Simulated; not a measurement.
# F6NaMnCs2, a composed functional: a self-consistent calculation at fixed positions

Program: an electronic-structure code (development build), plane waves with its own PAW datasets. The cell is disordered. It was generated, and needn't be a real material.

## Input

Lengths are in Å, energies in eV and positions fractional. Keys for the starting density, mixing and convergence are left out.

```yaml
crystal:
  lattice:
    - [5.177703, 0.096404, 0.628336]
    - [-0.647586, 6.166311, -0.200698]
    - [1.082499, 1.118257, 5.497814]
  atoms:
    - { symbol: F, position: [0.717169, 0.770982, 0.35856] }
    - { symbol: F, position: [0.891719, 0.578082, 0.728978] }
    - { symbol: F, position: [0.037574, 0.774821, 0.507842] }
    - { symbol: F, position: [0.925864, 0.224339, 0.758468] }
    - { symbol: F, position: [0.740241, 0.384792, 0.647496] }
    - { symbol: F, position: [0.430283, 0.413179, 0.757006] }
    - { symbol: Na, position: [0.06748, 0.047262, 0.200376] }
    - { symbol: Mn, position: [0.58732, 0.282935, 0.035253] }
    - { symbol: Cs, position: [0.422554, 0.036907, 0.6004] }
    - { symbol: Cs, position: [0.088195, 0.55503, 0.123411] }
kpoints:
  mp_grid: { grid: [4, 3, 4], shift: [0.5, 0.5, 0.5] }
magnetization:
  spin_polarized: false
scf:
  occupations: { method: fermi_dirac }
  lower_state_search: "off"
hamiltonian:
  pseudopotentials: { kind: paw }
  xc: { exchange: r2scan, correlation: pbe }
basis:
  ecutwfc: 500
```

## Result

- Free energy: -21604.6344 eV per cell, -2160.4634 eV per atom (its zero depends on the PAW datasets)
- Energy extrapolated to zero smearing: -21604.5232 eV per cell
- Valence electrons: 84
- k-points at the start of the run: 24
- Spin: not polarised

Electrons near each atom are the smooth valence density's integral over a sphere (radii in Å: F 0.96, Na 1.40, Mn 1.40, Cs 1.40). The spheres may overlap, only waves up to 11 Å⁻¹ are summed, and the values aren't ionic charges.

| Atom | Electrons |
|---|---|
| F 1 | 6.74 |
| F 2 | 6.76 |
| F 3 | 6.76 |
| F 4 | 6.74 |
| F 5 | 6.85 |
| F 6 | 6.77 |
| Na 7 | 8.38 |
| Mn 8 | 14.22 |
| Cs 9 | 6.77 |
| Cs 10 | 6.76 |

Long-wave Fourier components of the smooth valence density, as its integral over the cell times exp(-iG·r), in electrons:

| h k l | d, Å | Re | Im |
|---|---|---|---|
| 0 1 0 | 6.077 | -8.27 | -12.6 |
| 0 0 1 | 5.348 | -0.38 | 8.87 |
| 1 0 0 | 4.914 | 5.36 | 13.2 |
| 0 1 1 | 4.431 | 5.75 | -33.0 |
| 1 0 1 | 4.400 | -12.9 | -5.47 |
| 1 -1 0 | 4.117 | -1.28 | -23.7 |
| 0 1 -1 | 3.697 | -15.8 | -4.11 |
| 1 1 1 | 3.601 | 14.4 | 9.04 |
| 1 1 0 | 3.581 | 7.85 | 5.75 |
| 1 -1 1 | 3.528 | 2.19 | -9.97 |
| 1 0 -1 | 3.145 | -2.44 | 1.07 |
| 1 -1 -1 | 3.048 | -6.05 | 9.86 |
| 0 2 0 | 3.039 | -8.69 | 4.19 |
| 0 2 1 | 2.874 | -5.19 | -0.95 |

This state isn't known to be the ground state.
